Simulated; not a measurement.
# Ba2Ti2O6, r2SCAN: a self-consistent calculation at fixed positions

Program: an electronic-structure code (development build), plane waves with its own PAW datasets. The cell matches entry 9014627 of the Crystallography Open Database, at 0.994 times its volume per atom.

## Input

Lengths are in Å, energies in eV and positions fractional. Keys for the starting density, mixing and convergence are left out.

```yaml
crystal:
  lattice:
    - [-3.97249134, -2.82972396, 2.8394042]
    - [-3.97249134, 2.82972396, -2.8394042]
    - [0.0, 2.82972396, 2.8394042]
  atoms:
    - { symbol: Ba, position: [0.0, 0.0, 0.0] }
    - { symbol: Ba, position: [0.5, 0.5, 0.0] }
    - { symbol: Ti, position: [0.00715, 0.49285, 0.5143] }
    - { symbol: Ti, position: [0.50715, 0.99285, 0.5143] }
    - { symbol: O, position: [0.2445, 0.7555, 0.489] }
    - { symbol: O, position: [0.7445, 0.2555, 0.489] }
    - { symbol: O, position: [0.246115, 0.253885, 0.50443] }
    - { symbol: O, position: [0.746115, 0.753885, 0.50443] }
    - { symbol: O, position: [0.002215, 0.497785, 0.99223] }
    - { symbol: O, position: [0.502215, 0.997785, 0.99223] }
kpoints:
  mp_grid: { grid: [3, 3, 5], shift: [0.0, 0.0, 0.5] }
magnetization:
  spin_polarized: true
scf:
  occupations: { method: fermi_dirac }
hamiltonian:
  pseudopotentials: { kind: paw }
  xc: r2scan
basis:
  ecutwfc: 500
```

## Result

- Free energy: -20367.5977 eV per cell, -2036.7598 eV per atom (its zero depends on the PAW datasets)
- Energy extrapolated to zero smearing: -20367.5977 eV per cell
- Valence electrons: 80
- k-points at the start of the run: 16
- Spin: collinear, with every site's spin moment under 0.01 μB

Electrons near each atom are the smooth valence density's integral over a sphere (radii in Å: Ba 1.40, Ti 1.40, O 0.95). The spheres may overlap, only waves up to 11 Å⁻¹ are summed, and the values aren't ionic charges.

| Atom | Electrons |
|---|---|
| Ba 1 | 7.44 |
| Ba 2 | 7.44 |
| Ti 3 | 11.72 |
| Ti 4 | 11.72 |
| O 5 | 5.75 |
| O 6 | 5.75 |
| O 7 | 5.75 |
| O 8 | 5.75 |
| O 9 | 5.75 |
| O 10 | 5.75 |

Long-wave Fourier components of the smooth valence density, as its integral over the cell times exp(-iG·r), in electrons:

| h k l | d, Å | Re | Im |
|---|---|---|---|
| 0 0 1 | 4.009 | -17.0 | 1.65 |
| 1 -1 0 | 4.009 | -17.0 | 1.65 |
| 1 1 0 | 3.973 | -17.0 | 0.00 |
| 1 -1 1 | 2.839 | 10.7 | -1.67 |
| 1 -1 -1 | 2.830 | 11.0 | 0.00 |
| 1 1 1 | 2.822 | 10.9 | -2.53 |
| 0 2 0 | 2.822 | 10.9 | 2.53 |
| 1 1 -1 | 2.822 | 10.9 | 2.53 |
| 2 0 0 | 2.822 | 10.9 | -2.53 |
| 0 2 -1 | 2.310 | 14.3 | -3.39 |
| 2 0 1 | 2.310 | 14.3 | 3.39 |
| 0 2 1 | 2.305 | 14.1 | 0.00 |
| 2 0 -1 | 2.305 | 14.1 | 0.00 |
| 0 0 2 | 2.004 | 29.5 | -0.56 |

This state isn't known to be the ground state.
